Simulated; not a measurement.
# Pt2Se2, a composed functional +U: a self-consistent calculation at fixed positions

Program: an electronic-structure code (development build), plane waves with its own PAW datasets. The cell is a known structure type with other elements put in, then strained and with its atoms displaced. It was generated, and needn't be a real material.

## Input

Lengths are in Å, energies in eV and positions fractional. Keys for the starting density, mixing and convergence are left out.

```yaml
crystal:
  lattice:
    - [0.031123, 3.405013, 3.414932]
    - [3.397671, -0.013264, 3.459319]
    - [3.408767, 3.460497, -0.02436]
  atoms:
    - { symbol: Pt, position: [0.47525, 0.523781, 0.49257] }
    - { symbol: Pt, position: [0.655627, 0.783633, 0.789699] }
    - { symbol: Se, position: [0.016349, 0.029298, 0.021574] }
    - { symbol: Se, position: [0.27021, 0.230906, 0.235178] }
kpoints:
  mp_grid: { grid: [5, 5, 5], shift: [0.0, 0.5, 0.0] }
magnetization:
  spin_polarized: false
scf:
  occupations: { method: methfessel_paxton, width: 0.0212 }
  lower_state_search: "off"
hamiltonian:
  pseudopotentials: { kind: paw }
  xc: { exchange: r2scan, correlation: pbesol }
  hubbard:
    projectors: all-electron-ortho-atomic
    sites: [{ species: Pt, l: d, u_eff: 2.19 }]
basis:
  ecutwfc: 500
```

## Result

- Free energy: -36064.1837 eV per cell, -9016.0459 eV per atom (its zero depends on the PAW datasets)
- Energy extrapolated to zero smearing: -36064.1837 eV per cell
- Valence electrons: 68
- k-points at the start of the run: 63
- Spin: not polarised

Electrons near each atom are the smooth valence density's integral over a sphere (radii in Å: Pt 1.40, Se 1.40). The spheres may overlap, only waves up to 11 Å⁻¹ are summed, and the values aren't ionic charges.

| Atom | Electrons |
|---|---|
| Pt 1 | 16.77 |
| Pt 2 | 16.85 |
| Se 3 | 14.85 |
| Se 4 | 14.78 |

Eigenvalues of the Hubbard occupation matrices (for one spin):

- Pt 1 5d: 0.85 0.88 0.92 0.98 0.98
- Pt 2 5d: 0.79 0.91 0.93 0.98 0.98

Long-wave Fourier components of the smooth valence density, as its integral over the cell times exp(-iG·r), in electrons:

| h k l | d, Å | Re | Im |
|---|---|---|---|
| 0 0 1 | 3.990 | 3.48 | -1.80 |
| 0 1 0 | 3.972 | 3.35 | 0.37 |
| 1 1 1 | 3.953 | -1.25 | -6.57 |
| 1 0 0 | 3.905 | -9.72 | -4.65 |
| 1 1 0 | 3.449 | 0.42 | -7.75 |
| 1 0 1 | 3.439 | 0.15 | -4.04 |
| 0 1 1 | 3.387 | 0.91 | -1.93 |
| 0 1 -1 | 2.460 | 36.0 | -1.60 |
| 1 1 2 | 2.428 | 34.2 | -3.39 |
| 1 2 1 | 2.424 | 33.9 | -4.89 |
| 2 1 1 | 2.411 | 31.9 | 2.51 |
| 1 0 -1 | 2.409 | 32.3 | 5.73 |
| 1 -1 0 | 2.398 | 32.0 | 7.31 |
| 1 0 2 | 2.089 | 0.96 | -3.50 |

This state isn't known to be the ground state.
